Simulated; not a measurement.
# TbS2Rb2BH4, a composed functional: a self-consistent calculation at fixed positions

Program: an electronic-structure code (development build), plane waves with its own PAW datasets. The cell is a stack of two films. It was generated, and needn't be a real material.

## Input

Lengths are in Å, energies in eV and positions fractional. Keys for the starting density, mixing and convergence are left out.

```yaml
crystal:
  lattice:
    - [3.908875, -0.00653, -0.004417]
    - [0.992111, 3.568016, 0.023674]
    - [-0.013139, 0.081336, 11.659013]
  atoms:
    - { symbol: Tb, position: [0.689327, 0.437363, 0.565758] }
    - { symbol: S, position: [0.710783, 0.443378, 0.058774] }
    - { symbol: S, position: [0.056669, 0.762418, 0.45106] }
    - { symbol: Rb, position: [0.354441, 0.146299, 0.259433] }
    - { symbol: Rb, position: [0.708217, 0.369475, 0.867521] }
    - { symbol: B, position: [0.243699, 0.843754, 0.719632] }
    - { symbol: H, position: [0.428737, 0.848787, 0.946792] }
    - { symbol: H, position: [0.397462, 0.873807, 0.785719] }
    - { symbol: H, position: [0.06895, 0.612637, 0.714157] }
    - { symbol: H, position: [0.016934, 0.073403, 0.717164] }
kpoints:
  mp_grid: { grid: [5, 5, 2], shift: [0.0, 0.0, 0.5] }
magnetization:
  spin_polarized: false
scf:
  occupations: { method: fermi_dirac, width: 0.0189 }
  lower_state_search: "off"
hamiltonian:
  pseudopotentials: { kind: paw }
  xc:
    exchange: { pbe: { weight: 1.0, kappa: 1.156, mu: 0.2422 } }
    correlation: { pbe: { weight: 1.0, beta: 0.0605 } }
basis:
  ecutwfc: 420
```

## Result

- Free energy: -18590.1108 eV per cell, -1859.0111 eV per atom (its zero depends on the PAW datasets)
- Energy extrapolated to zero smearing: -18590.1069 eV per cell
- Valence electrons: 56
- k-points at the start of the run: 25
- Spin: not polarised

Electrons near each atom are the smooth valence density's integral over a sphere (radii in Å: Tb 1.40, S 1.32, Rb 1.40, B 1.15, H 0.66). The spheres may overlap, only waves up to 11 Å⁻¹ are summed, and the values aren't ionic charges.

| Atom | Electrons |
|---|---|
| Tb 1 | 16.91 |
| S 2 | 5.31 |
| S 3 | 5.48 |
| Rb 4 | 7.51 |
| Rb 5 | 7.90 |
| B 6 | 3.77 |
| H 7 | 0.54 |
| H 8 | 0.98 |
| H 9 | 0.78 |
| H 10 | 0.95 |

Long-wave Fourier components of the smooth valence density, as its integral over the cell times exp(-iG·r), in electrons:

| h k l | d, Å | Re | Im |
|---|---|---|---|
| 0 0 1 | 11.658 | -11.4 | 7.34 |
| 0 0 2 | 5.829 | 6.96 | -5.32 |
| 0 0 3 | 3.886 | -6.53 | 12.1 |
| 1 0 0 | 3.768 | -6.83 | 12.5 |
| 1 0 -1 | 3.591 | 7.66 | -3.39 |
| 1 0 1 | 3.579 | -10.2 | -3.10 |
| 0 1 0 | 3.569 | -13.4 | -7.57 |
| 0 1 1 | 3.426 | 4.59 | -8.93 |
| 0 1 -1 | 3.400 | 6.48 | 5.69 |
| 1 0 -2 | 3.173 | -6.12 | 11.2 |
| 1 0 2 | 3.156 | 6.78 | 16.7 |
| 0 1 2 | 3.063 | -14.5 | 8.38 |
| 0 1 -2 | 3.025 | -10.4 | -6.60 |
| 1 1 0 | 3.024 | 11.7 | -12.0 |

This state isn't known to be the ground state.
